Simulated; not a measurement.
# Cs2SbPtCl6, PBE: a self-consistent calculation at fixed positions

Program: an electronic-structure code (development build), plane waves with its own PAW datasets. The cell is a known structure type with other elements put in, then strained and with its atoms displaced. It was generated, and needn't be a real material.

## Input

Lengths are in Å, energies in eV and positions fractional. Keys for the starting density, mixing and convergence are left out.

```yaml
crystal:
  lattice:
    - [-0.153203, 5.164176, 5.46464]
    - [5.191448, 0.079665, 5.231772]
    - [5.263235, 5.003095, 0.007878]
  atoms:
    - { symbol: Cs, position: [0.220043, 0.249157, 0.240042] }
    - { symbol: Cs, position: [0.763334, 0.737547, 0.79407] }
    - { symbol: Sb, position: [0.011502, 0.040875, 0.967706] }
    - { symbol: Pt, position: [0.49697, 0.524513, 0.496428] }
    - { symbol: Cl, position: [0.786414, 0.223737, 0.250972] }
    - { symbol: Cl, position: [0.233116, 0.761178, 0.24016] }
    - { symbol: Cl, position: [0.243645, 0.727741, 0.813039] }
    - { symbol: Cl, position: [0.71047, 0.256788, 0.785416] }
    - { symbol: Cl, position: [0.272609, 0.234315, 0.779463] }
    - { symbol: Cl, position: [0.778265, 0.779805, 0.262052] }
kpoints:
  mp_grid: { grid: [3, 3, 3], shift: [0.0, 0.0, 0.0] }
magnetization:
  spin_polarized: false
scf:
  occupations: { method: fermi_dirac }
  lower_state_search: "off"
hamiltonian:
  pseudopotentials: { kind: paw }
  xc: pbe
basis:
  ecutwfc: 420
```

## Result

- Free energy: -36835.4427 eV per cell, -3683.5443 eV per atom (its zero depends on the PAW datasets)
- Energy extrapolated to zero smearing: -36835.3952 eV per cell
- Valence electrons: 93
- k-points at the start of the run: 14
- Spin: not polarised

Electrons near each atom are the smooth valence density's integral over a sphere (radii in Å: Cs 1.40, Sb 1.40, Pt 1.40, Cl 1.28). The spheres may overlap, only waves up to 11 Å⁻¹ are summed, and the values aren't ionic charges.

| Atom | Electrons |
|---|---|
| Cs 1 | 6.70 |
| Cs 2 | 6.69 |
| Sb 3 | 13.06 |
| Pt 4 | 16.65 |
| Cl 5 | 6.24 |
| Cl 6 | 6.26 |
| Cl 7 | 6.23 |
| Cl 8 | 6.25 |
| Cl 9 | 6.24 |
| Cl 10 | 6.20 |

Long-wave Fourier components of the smooth valence density, as its integral over the cell times exp(-iG·r), in electrons:

| h k l | d, Å | Re | Im |
|---|---|---|---|
| 1 0 0 | 6.242 | -0.35 | -1.43 |
| 1 1 1 | 6.011 | -3.85 | -0.24 |
| 0 0 1 | 5.986 | 3.42 | 1.13 |
| 0 1 0 | 5.888 | -1.80 | -0.77 |
| 1 1 0 | 5.336 | 25.9 | -2.78 |
| 0 1 1 | 5.300 | 26.2 | -4.82 |
| 1 0 1 | 5.039 | 25.7 | -4.70 |
| 1 0 -1 | 3.841 | 22.5 | 0.18 |
| 2 1 1 | 3.751 | 22.7 | -2.70 |
| 1 2 1 | 3.684 | 21.7 | -3.90 |
| 1 -1 0 | 3.678 | 22.3 | 3.21 |
| 1 1 2 | 3.626 | 21.2 | -1.98 |
| 0 1 -1 | 3.583 | 20.0 | -3.45 |
| 2 1 0 | 3.284 | -5.14 | -2.47 |

This state isn't known to be the ground state.
